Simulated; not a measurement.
# Pd12Zn4, a composed functional: a self-consistent calculation at fixed positions

Program: an electronic-structure code (development build), plane waves with its own PAW datasets. The cell is a known structure type with other elements put in, at an estimated volume. It was generated, and needn't be a real material.

## Input

Lengths are in Å, energies in eV and positions fractional. Keys for the starting density, mixing and convergence are left out.

```yaml
crystal:
  lattice:
    - [0.0, 5.181864, 0.0]
    - [7.724085, -2.590932, 0.0]
    - [0.0, 0.0, -5.190214]
  atoms:
    - { symbol: Pd, position: [0.5, 0.5, 0.75] }
    - { symbol: Pd, position: [0.0, 0.5, 0.25] }
    - { symbol: Pd, position: [0.5, 0.5, 0.25] }
    - { symbol: Pd, position: [0.0, 0.5, 0.75] }
    - { symbol: Zn, position: [0.364, 0.728, 0.0] }
    - { symbol: Zn, position: [0.136, 0.272, 0.5] }
    - { symbol: Zn, position: [0.636, 0.272, 0.0] }
    - { symbol: Zn, position: [0.864, 0.728, 0.5] }
    - { symbol: Pd, position: [0.166, 0.332, 0.0] }
    - { symbol: Pd, position: [0.334, 0.668, 0.5] }
    - { symbol: Pd, position: [0.834, 0.668, 0.0] }
    - { symbol: Pd, position: [0.666, 0.332, 0.5] }
    - { symbol: Pd, position: [0.19, 0.0, 0.69] }
    - { symbol: Pd, position: [0.31, 0.0, 0.19] }
    - { symbol: Pd, position: [0.81, 0.0, 0.31] }
    - { symbol: Pd, position: [0.69, 0.0, 0.81] }
kpoints:
  mp_grid: { grid: [4, 3, 4], shift: [0.0, 0.5, 0.5] }
magnetization:
  spin_polarized: false
scf:
  occupations: { method: fermi_dirac }
  lower_state_search: "off"
hamiltonian:
  pseudopotentials: { kind: paw }
  xc: { exchange: rpbe, correlation: lda }
basis:
  ecutwfc: 420
```

## Result

- Free energy: -97797.2766 eV per cell, -6112.3298 eV per atom (its zero depends on the PAW datasets)
- Energy extrapolated to zero smearing: -97797.1132 eV per cell
- Valence electrons: 264
- k-points at the start of the run: 14
- Spin: not polarised

Electrons near each atom are the smooth valence density's integral over a sphere (radii in Å: Pd 1.40, Zn 1.40). The spheres may overlap, only waves up to 11 Å⁻¹ are summed, and the values aren't ionic charges.

| Atom | Electrons |
|---|---|
| Pd 1 | 18.72 |
| Pd 2 | 18.72 |
| Pd 3 | 18.72 |
| Pd 4 | 18.72 |
| Zn 5 | 11.79 |
| Zn 6 | 11.79 |
| Zn 7 | 11.79 |
| Zn 8 | 11.79 |
| Pd 9 | 18.39 |
| Pd 10 | 18.39 |
| Pd 11 | 18.39 |
| Pd 12 | 18.39 |
| Pd 13 | 17.43 |
| Pd 14 | 17.43 |
| Pd 15 | 17.43 |
| Pd 16 | 17.43 |

Long-wave Fourier components of the smooth valence density, as its integral over the cell times exp(-iG·r), in electrons:

| h k l | d, Å | Re | Im |
|---|---|---|---|
| 0 1 0 | 7.724 | -39.1 | 0.00 |
| 0 2 0 | 3.862 | 45.1 | 0.00 |
| 1 0 1 | 3.568 | -4.79 | 0.00 |
| 1 0 -1 | 3.568 | -4.79 | 0.00 |
| 1 -1 1 | 3.568 | -4.79 | 0.00 |
| 1 -1 -1 | 3.568 | -4.79 | 0.00 |
| 1 1 1 | 2.987 | -24.8 | 0.00 |
| 1 1 -1 | 2.987 | -24.8 | 0.00 |
| 1 -2 1 | 2.987 | -24.8 | 0.00 |
| 1 -2 -1 | 2.987 | -24.8 | 0.00 |
| 0 0 2 | 2.595 | 1.08 | 0.00 |
| 2 -1 0 | 2.591 | 1.08 | 0.00 |
| 0 3 0 | 2.575 | 53.2 | 0.00 |
| 0 1 2 | 2.460 | -12.7 | 0.00 |

This state isn't known to be the ground state.
